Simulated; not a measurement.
# BAu, r2SCAN: a self-consistent calculation at fixed positions

Program: an electronic-structure code (development build), plane waves with its own PAW datasets. The cell is a known structure type with other elements put in, then strained and with its atoms displaced. It was generated, and needn't be a real material.

## Input

Lengths are in Å, energies in eV and positions fractional. Keys for the starting density, mixing and convergence are left out.

```yaml
crystal:
  lattice:
    - [2.908836, -0.015853, 0.020048]
    - [-0.015853, 2.888337, -0.001784]
    - [0.020048, -0.001784, 2.962746]
  atoms:
    - { symbol: B, position: [0.532705, 0.450625, 0.422414] }
    - { symbol: Au, position: [0.015547, 0.959357, 0.981533] }
kpoints:
  mp_grid: { grid: [6, 6, 6], shift: [0.5, 0.0, 0.0] }
magnetization:
  spin_polarized: false
scf:
  occupations: { method: cold, width: 0.1976 }
  lower_state_search: "off"
hamiltonian:
  pseudopotentials: { kind: paw }
  xc: r2scan
basis:
  ecutwfc: 500
```

## Result

- Free energy: -13317.2353 eV per cell, -6658.6176 eV per atom (its zero depends on the PAW datasets)
- Energy extrapolated to zero smearing: -13317.2357 eV per cell
- Valence electrons: 22
- k-points at the start of the run: 108
- Spin: not polarised

Electrons near each atom are the smooth valence density's integral over a sphere (radii in Å: B 1.15, Au 1.40). The spheres may overlap, only waves up to 11 Å⁻¹ are summed, and the values aren't ionic charges.

| Atom | Electrons |
|---|---|
| B 1 | 2.44 |
| Au 2 | 18.02 |

Long-wave Fourier components of the smooth valence density, as its integral over the cell times exp(-iG·r), in electrons:

| h k l | d, Å | Re | Im |
|---|---|---|---|
| 0 0 1 | 2.962 | 10.4 | 0.74 |
| 1 0 0 | 2.909 | 10.1 | -0.86 |
| 0 1 0 | 2.888 | 9.80 | 2.49 |
| 1 0 1 | 2.090 | 8.03 | 0.25 |
| 0 1 -1 | 2.069 | 7.82 | 0.97 |
| 0 1 1 | 2.067 | 7.25 | 2.99 |
| 1 0 -1 | 2.061 | 7.58 | -1.82 |
| 1 -1 0 | 2.061 | 7.34 | -2.77 |
| 1 1 0 | 2.038 | 7.59 | 1.19 |
| 1 -1 1 | 1.700 | 4.85 | -1.20 |
| 1 1 1 | 1.686 | 4.76 | 1.30 |
| 1 -1 -1 | 1.683 | 4.43 | -2.19 |
| 1 1 -1 | 1.672 | 4.87 | 0.24 |
| 0 0 2 | 1.481 | 3.53 | 0.85 |

This state isn't known to be the ground state.
